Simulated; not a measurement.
# Rb2I6Mn2, a composed functional: a self-consistent calculation at fixed positions

Program: an electronic-structure code (development build), plane waves with its own PAW datasets. The cell is a known structure type with other elements put in, then strained and with its atoms displaced. It was generated, and needn't be a real material.

## Input

Lengths are in Å, energies in eV and positions fractional. Keys for the starting density, mixing and convergence are left out.

```yaml
crystal:
  lattice:
    - [8.237438, 0.032971, -0.054914]
    - [-4.090165, 7.016835, -0.011306]
    - [-0.046653, -0.038026, 6.943045]
  atoms:
    - { symbol: Rb, position: [0.325602, 0.666912, 0.778957] }
    - { symbol: Rb, position: [0.675688, 0.339788, 0.235613] }
    - { symbol: I, position: [0.148722, 0.829577, 0.264384] }
    - { symbol: I, position: [0.321008, 0.154701, 0.743632] }
    - { symbol: I, position: [0.179463, 0.333129, 0.226026] }
    - { symbol: I, position: [0.834425, 0.163239, 0.729113] }
    - { symbol: I, position: [0.693139, 0.846361, 0.251048] }
    - { symbol: I, position: [0.855839, 0.68715, 0.756924] }
    - { symbol: Mn, position: [0.00899, 0.999357, 0.999988] }
    - { symbol: Mn, position: [0.982328, 0.006042, 0.507914] }
kpoints:
  mp_grid: { grid: [2, 2, 2], shift: [0, 0, 0] }
magnetization:
  spin_polarized: false
scf:
  occupations: { method: fermi_dirac }
hamiltonian:
  pseudopotentials: { kind: paw }
  xc:
    exchange: pbe
    correlation: pbe
    exx: { coeff: 0.249, omega: 0.279 }
basis:
  ecutwfc: 420
```

## Result

The hybrid ran on the mesh above. Its free energy and density were then corrected to a 3×3×3 mesh, by adding the change that a PBE run showed between the two meshes.

- Free energy: -59443.7254 eV per cell, -5944.3725 eV per atom (its zero depends on the PAW datasets)
- Valence electrons: 150
- k-points at the start of the run: 8
- Spin: not polarised

Electrons near each atom are the smooth valence density's integral over a sphere (radii in Å: Rb 1.40, I 1.40, Mn 1.40). The spheres may overlap, only waves up to 11 Å⁻¹ are summed, and the values aren't ionic charges.

| Atom | Electrons |
|---|---|
| Rb 1 | 7.42 |
| Rb 2 | 7.42 |
| I 3 | 15.11 |
| I 4 | 15.11 |
| I 5 | 15.11 |
| I 6 | 15.12 |
| I 7 | 15.13 |
| I 8 | 15.13 |
| Mn 9 | 13.97 |
| Mn 10 | 14.01 |

Long-wave Fourier components of the smooth valence density, as its integral over the cell times exp(-iG·r), in electrons:

| h k l | d, Å | Re | Im |
|---|---|---|---|
| 1 0 0 | 7.133 | 41.8 | 0.37 |
| 1 -1 0 | 7.083 | 38.5 | -0.79 |
| 0 1 0 | 7.033 | 39.0 | 0.84 |
| 0 0 1 | 6.942 | 0.91 | 0.66 |
| 1 0 -1 | 5.018 | 8.68 | -5.15 |
| 1 -1 -1 | 4.973 | -9.43 | 1.12 |
| 0 1 -1 | 4.968 | -15.2 | -2.20 |
| 1 -1 1 | 4.943 | 12.9 | -3.27 |
| 1 0 1 | 4.933 | -10.3 | -3.32 |
| 0 1 1 | 4.914 | 7.11 | 3.49 |
| 2 -1 0 | 4.118 | 9.70 | -2.05 |
| 1 1 0 | 4.089 | 10.7 | 7.44 |
| 1 -2 0 | 4.061 | 9.66 | 0.33 |
| 2 0 0 | 3.566 | -18.8 | 4.03 |

This state isn't known to be the ground state.
